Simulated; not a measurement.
# Fe4Na4O8, a composed functional: a self-consistent calculation at fixed positions

Program: an electronic-structure code (development build), plane waves with its own PAW datasets. The cell is strained, with displaced atoms. It was generated, and needn't be a real material.

## Input

Lengths are in Å, energies in eV and positions fractional. Keys for the starting density, mixing and convergence are left out.

```yaml
crystal:
  lattice:
    - [5.529078, 0.006342, 0.217733]
    - [0.007979, 7.292356, -0.048059]
    - [0.206409, -0.036213, 5.490961]
  atoms:
    - { symbol: Fe, position: [0.07191, 0.128531, 0.009507] }
    - { symbol: Fe, position: [0.922547, 0.864763, 0.503208] }
    - { symbol: Fe, position: [0.422118, 0.635154, 0.498633] }
    - { symbol: Fe, position: [0.577401, 0.373635, 0.005069] }
    - { symbol: Na, position: [0.397056, 0.131296, 0.502586] }
    - { symbol: Na, position: [0.598566, 0.867281, 0.005482] }
    - { symbol: Na, position: [0.103354, 0.635706, 0.004776] }
    - { symbol: Na, position: [0.893975, 0.368894, 0.491464] }
    - { symbol: O, position: [0.046468, 0.097612, 0.330228] }
    - { symbol: O, position: [0.946141, 0.907152, 0.840268] }
    - { symbol: O, position: [0.459677, 0.601537, 0.838949] }
    - { symbol: O, position: [0.548715, 0.396385, 0.329443] }
    - { symbol: O, position: [0.380826, 0.123928, 0.891971] }
    - { symbol: O, position: [0.616346, 0.868772, 0.406471] }
    - { symbol: O, position: [0.115633, 0.627069, 0.40068] }
    - { symbol: O, position: [0.874791, 0.374611, 0.901175] }
kpoints:
  mp_grid: { grid: [3, 3, 4], shift: [0.0, 0.5, 0.5] }
magnetization:
  spin_polarized: false
scf:
  occupations: { method: gaussian, width: 0.0105 }
  lower_state_search: "off"
hamiltonian:
  pseudopotentials: { kind: paw }
  xc: { exchange: rpbe, correlation: lyp }
basis:
  ecutwfc: 420
```

## Result

- Free energy: -28462.3452 eV per cell, -1778.8966 eV per atom (its zero depends on the PAW datasets)
- Energy extrapolated to zero smearing: -28462.3447 eV per cell
- Valence electrons: 148
- k-points at the start of the run: 18
- Spin: not polarised

Electrons near each atom are the smooth valence density's integral over a sphere (radii in Å: Fe 1.40, Na 1.40, O 0.95). The spheres may overlap, only waves up to 11 Å⁻¹ are summed, and the values aren't ionic charges.

| Atom | Electrons |
|---|---|
| Fe 1 | 16.37 |
| Fe 2 | 16.05 |
| Fe 3 | 16.00 |
| Fe 4 | 16.55 |
| Na 5 | 8.54 |
| Na 6 | 8.59 |
| Na 7 | 8.54 |
| Na 8 | 8.52 |
| O 9 | 5.65 |
| O 10 | 5.62 |
| O 11 | 5.61 |
| O 12 | 5.65 |
| O 13 | 5.62 |
| O 14 | 5.63 |
| O 15 | 5.63 |
| O 16 | 5.66 |

Long-wave Fourier components of the smooth valence density, as its integral over the cell times exp(-iG·r), in electrons:

| h k l | d, Å | Re | Im |
|---|---|---|---|
| 0 1 0 | 7.292 | 0.21 | 1.28 |
| 1 0 0 | 5.517 | -0.28 | 1.03 |
| 0 0 1 | 5.478 | 0.29 | -1.85 |
| 0 1 -1 | 4.408 | 2.60 | -23.4 |
| 1 1 0 | 4.406 | 21.9 | -1.11 |
| 1 -1 0 | 4.393 | 20.9 | -0.42 |
| 0 1 1 | 4.352 | -2.72 | -21.8 |
| 1 0 1 | 4.046 | -0.13 | -0.40 |
| 1 0 -1 | 3.746 | 0.41 | 1.39 |
| 0 2 0 | 3.646 | -0.66 | -0.09 |
| 1 -1 1 | 3.549 | 2.69 | -8.56 |
| 1 1 1 | 3.526 | 2.59 | -10.5 |
| 1 1 -1 | 3.347 | 1.43 | -8.13 |
| 1 -1 -1 | 3.317 | -0.46 | -8.22 |

This state isn't known to be the ground state.
